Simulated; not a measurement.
# GaClCo2, PBE: a self-consistent calculation at fixed positions

Program: an electronic-structure code (development build), plane waves with its own PAW datasets. The cell is a known structure type with other elements put in, at an estimated volume, with no exact symmetry. It was generated, and needn't be a real material.

## Input

Lengths are in Å, energies in eV and positions fractional. Keys for the starting density, mixing and convergence are left out.

```yaml
crystal:
  lattice:
    - [-0.000682, 3.131013, 3.170014]
    - [3.122171, -0.000828, 3.17016]
    - [3.088831, 3.09782, 0.032511]
  atoms:
    - { symbol: Ga, position: [0.996664, 0.010942, 0.993029] }
    - { symbol: Cl, position: [0.499858, 0.491415, 0.502811] }
    - { symbol: Co, position: [0.26322, 0.259636, 0.23565], spin: 1.75, spin_axis: [0.0, 0.0, 1.0] }
    - { symbol: Co, position: [0.752468, 0.753699, 0.743104], spin: 1.75, spin_axis: [0.86603, 0.0, -0.5] }
kpoints:
  mp_grid: { grid: [5, 5, 5], shift: [0.5, 0.5, 0.5] }
magnetization:
  noncollinear: true
  spin_orbit: false
scf:
  occupations: { method: fermi_dirac }
hamiltonian:
  pseudopotentials: { kind: paw }
  xc: pbe
basis:
  ecutwfc: 420
```

## Result

The moments were held by a constraint that the input above leaves out: spin_locking {"lock_directions": true}.

- Free energy: -15112.4457 eV per cell, -3778.1114 eV per atom (its zero depends on the PAW datasets)
- Energy extrapolated to zero smearing: -15112.3275 eV per cell
- Valence electrons: 54
- k-points at the start of the run: 63
- Spin: spinor wavefunctions
- Total spin moment of the cell: about (1.1, 0.0, 0.6) μB

Electrons near each atom are the smooth valence density's integral over a sphere (radii in Å: Ga 1.40, Cl 1.28, Co 1.39). The spheres may overlap, only waves up to 11 Å⁻¹ are summed, and the values aren't ionic charges. The spin moments are the program's own, under a smooth weight round each atom that overlaps its neighbours', so an atom can show some of a neighbour's spin and they needn't add up to the total.

| Atom | Electrons | Spin moment (x, y, z), μB |
|---|---|---|
| Ga 1 | 11.96 | -0.03, 0.00, -0.02 |
| Cl 2 | 6.19 | 0.02, 0.00, 0.01 |
| Co 3 | 16.25 | 0.00, 0.00, 1.33 |
| Co 4 | 16.25 | 1.15, 0.00, -0.67 |

Long-wave Fourier components of the smooth valence density, as its integral over the cell times exp(-iG·r), in electrons:

| h k l | d, Å | Re | Im |
|---|---|---|---|
| 0 1 0 | 3.621 | 5.16 | -0.89 |
| 1 0 0 | 3.621 | 4.76 | 0.26 |
| 1 1 1 | 3.619 | 6.49 | -0.21 |
| 0 0 1 | 3.570 | 6.31 | 0.54 |
| 1 1 0 | 3.154 | -12.7 | 2.11 |
| 1 0 1 | 3.115 | -12.8 | 0.10 |
| 0 1 1 | 3.106 | -12.7 | -0.74 |
| 2 1 1 | 2.228 | 30.2 | -1.34 |
| 1 2 1 | 2.224 | 30.2 | -1.76 |
| 1 -1 0 | 2.211 | 30.1 | 0.41 |
| 0 1 -1 | 2.204 | 29.9 | -2.95 |
| 1 0 -1 | 2.201 | 29.8 | -2.54 |
| 1 1 2 | 2.187 | 29.8 | 1.20 |
| 2 2 1 | 1.906 | 3.96 | -0.28 |
